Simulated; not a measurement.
# O6CaSr2Re, PBE: a self-consistent calculation at fixed positions

Program: an electronic-structure code (development build), plane waves with its own PAW datasets. The cell is a known structure type with other elements put in, at an estimated volume. It was generated, and needn't be a real material.

## Input

Lengths are in Å, energies in eV and positions fractional. Keys for the starting density, mixing and convergence are left out.

```yaml
crystal:
  lattice:
    - [0.0, 4.150154, 4.150154]
    - [4.150154, 0.0, 4.150154]
    - [4.150154, 4.150154, 0.0]
  atoms:
    - { symbol: O, position: [0.75, 0.25, 0.25] }
    - { symbol: O, position: [0.25, 0.75, 0.25] }
    - { symbol: O, position: [0.25, 0.75, 0.75] }
    - { symbol: O, position: [0.75, 0.25, 0.75] }
    - { symbol: O, position: [0.25, 0.25, 0.75] }
    - { symbol: O, position: [0.75, 0.75, 0.25] }
    - { symbol: Ca, position: [0.5, 0.5, 0.5] }
    - { symbol: Sr, position: [0.25, 0.25, 0.25] }
    - { symbol: Sr, position: [0.75, 0.75, 0.75] }
    - { symbol: Re, position: [0.0, 0.0, 0.0] }
kpoints:
  mp_grid: { grid: [4, 4, 4], shift: [0.0, 0.0, 0.0] }
magnetization:
  spin_polarized: false
scf:
  occupations: { method: fermi_dirac }
  lower_state_search: "off"
hamiltonian:
  pseudopotentials: { kind: paw }
  xc: pbe
basis:
  ecutwfc: 420
```

## Result

- Free energy: -23185.3277 eV per cell, -2318.5328 eV per atom (its zero depends on the PAW datasets)
- Energy extrapolated to zero smearing: -23185.2538 eV per cell
- Valence electrons: 81
- k-points at the start of the run: 8
- Spin: not polarised

Electrons near each atom are the smooth valence density's integral over a sphere (radii in Å: O 0.95, Ca 1.40, Sr 1.40, Re 1.40). The spheres may overlap, only waves up to 11 Å⁻¹ are summed, and the values aren't ionic charges.

| Atom | Electrons |
|---|---|
| O 1 | 5.63 |
| O 2 | 5.63 |
| O 3 | 5.63 |
| O 4 | 5.63 |
| O 5 | 5.63 |
| O 6 | 5.63 |
| Ca 7 | 9.52 |
| Sr 8 | 7.94 |
| Sr 9 | 7.94 |
| Re 10 | 13.60 |

Long-wave Fourier components of the smooth valence density, as its integral over the cell times exp(-iG·r), in electrons:

| h k l | d, Å | Re | Im |
|---|---|---|---|
| 0 0 1 | 4.792 | 3.56 | 0.00 |
| 0 1 0 | 4.792 | 3.56 | 0.00 |
| 1 0 0 | 4.792 | 3.56 | 0.00 |
| 1 1 1 | 4.792 | 3.56 | 0.00 |
| 0 1 1 | 4.150 | 15.5 | 0.00 |
| 1 0 1 | 4.150 | 15.5 | 0.00 |
| 1 1 0 | 4.150 | 15.5 | 0.00 |
| 0 1 -1 | 2.935 | 13.5 | 0.00 |
| 1 0 -1 | 2.935 | 13.5 | 0.00 |
| 1 1 2 | 2.935 | 13.5 | 0.00 |
| 1 2 1 | 2.935 | 13.5 | 0.00 |
| 1 -1 0 | 2.935 | 13.5 | 0.00 |
| 2 1 1 | 2.935 | 13.5 | 0.00 |
| 0 1 2 | 2.503 | 1.60 | 0.00 |

This state isn't known to be the ground state.
